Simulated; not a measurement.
# Rh4Ru4Pr4, PBE: a self-consistent calculation at fixed positions

Program: an electronic-structure code (development build), plane waves with its own PAW datasets. The cell is a known structure type with other elements put in, then strained and with its atoms displaced. It was generated, and needn't be a real material.

## Input

Lengths are in Å, energies in eV and positions fractional. Keys for the starting density, mixing and convergence are left out.

```yaml
crystal:
  lattice:
    - [7.132749, -0.062983, 0.006358]
    - [-0.036307, 4.141574, 0.028073]
    - [0.00766, 0.058678, 8.583122]
  atoms:
    - { symbol: Rh, position: [0.24703, 0.247244, 0.366423] }
    - { symbol: Rh, position: [0.253499, 0.743346, 0.867675] }
    - { symbol: Rh, position: [0.75279, 0.249575, 0.121541] }
    - { symbol: Rh, position: [0.746868, 0.743744, 0.633217] }
    - { symbol: Ru, position: [0.133021, 0.238669, 0.05703] }
    - { symbol: Ru, position: [0.35744, 0.753249, 0.559424] }
    - { symbol: Ru, position: [0.631786, 0.248701, 0.440977] }
    - { symbol: Ru, position: [0.862979, 0.746037, 0.945593] }
    - { symbol: Pr, position: [0.027111, 0.254341, 0.686404] }
    - { symbol: Pr, position: [0.466455, 0.746175, 0.178129] }
    - { symbol: Pr, position: [0.541308, 0.241383, 0.821247] }
    - { symbol: Pr, position: [0.960299, 0.748195, 0.319659] }
kpoints:
  mp_grid: { grid: [3, 4, 2], shift: [0.0, 0.0, 0.5] }
magnetization:
  spin_polarized: false
scf:
  occupations: { method: fermi_dirac }
  lower_state_search: "off"
hamiltonian:
  pseudopotentials: { kind: paw }
  xc: pbe
basis:
  ecutwfc: 420
```

## Result

- Free energy: -76864.6785 eV per cell, -6405.3899 eV per atom (its zero depends on the PAW datasets)
- Energy extrapolated to zero smearing: -76863.8411 eV per cell
- Valence electrons: 184
- k-points at the start of the run: 12
- Spin: not polarised

Electrons near each atom are the smooth valence density's integral over a sphere (radii in Å: Rh 1.40, Ru 1.40, Pr 1.40). The spheres may overlap, only waves up to 11 Å⁻¹ are summed, and the values aren't ionic charges.

| Atom | Electrons |
|---|---|
| Rh 1 | 16.21 |
| Rh 2 | 16.22 |
| Rh 3 | 16.26 |
| Rh 4 | 16.23 |
| Ru 5 | 14.88 |
| Ru 6 | 14.86 |
| Ru 7 | 14.85 |
| Ru 8 | 14.92 |
| Pr 9 | 10.44 |
| Pr 10 | 10.43 |
| Pr 11 | 10.45 |
| Pr 12 | 10.43 |

Long-wave Fourier components of the smooth valence density, as its integral over the cell times exp(-iG·r), in electrons:

| h k l | d, Å | Re | Im |
|---|---|---|---|
| 0 0 1 | 8.582 | 1.82 | 0.74 |
| 1 0 0 | 7.132 | 0.33 | 0.97 |
| 1 0 1 | 5.490 | 16.7 | 0.87 |
| 1 0 -1 | 5.480 | 18.1 | 1.77 |
| 0 0 2 | 4.291 | 12.1 | -0.02 |
| 0 1 0 | 4.141 | 0.04 | 0.02 |
| 0 1 1 | 3.749 | -26.0 | -1.62 |
| 0 1 -1 | 3.710 | 26.5 | 0.12 |
| 1 0 2 | 3.680 | 21.8 | 0.86 |
| 1 0 -2 | 3.674 | -22.0 | 1.56 |
| 1 -1 0 | 3.609 | -0.85 | -0.16 |
| 2 0 0 | 3.566 | -29.9 | 0.11 |
| 1 1 0 | 3.554 | 0.26 | -1.66 |
| 1 -1 -1 | 3.340 | -3.10 | 3.44 |

This state isn't known to be the ground state.
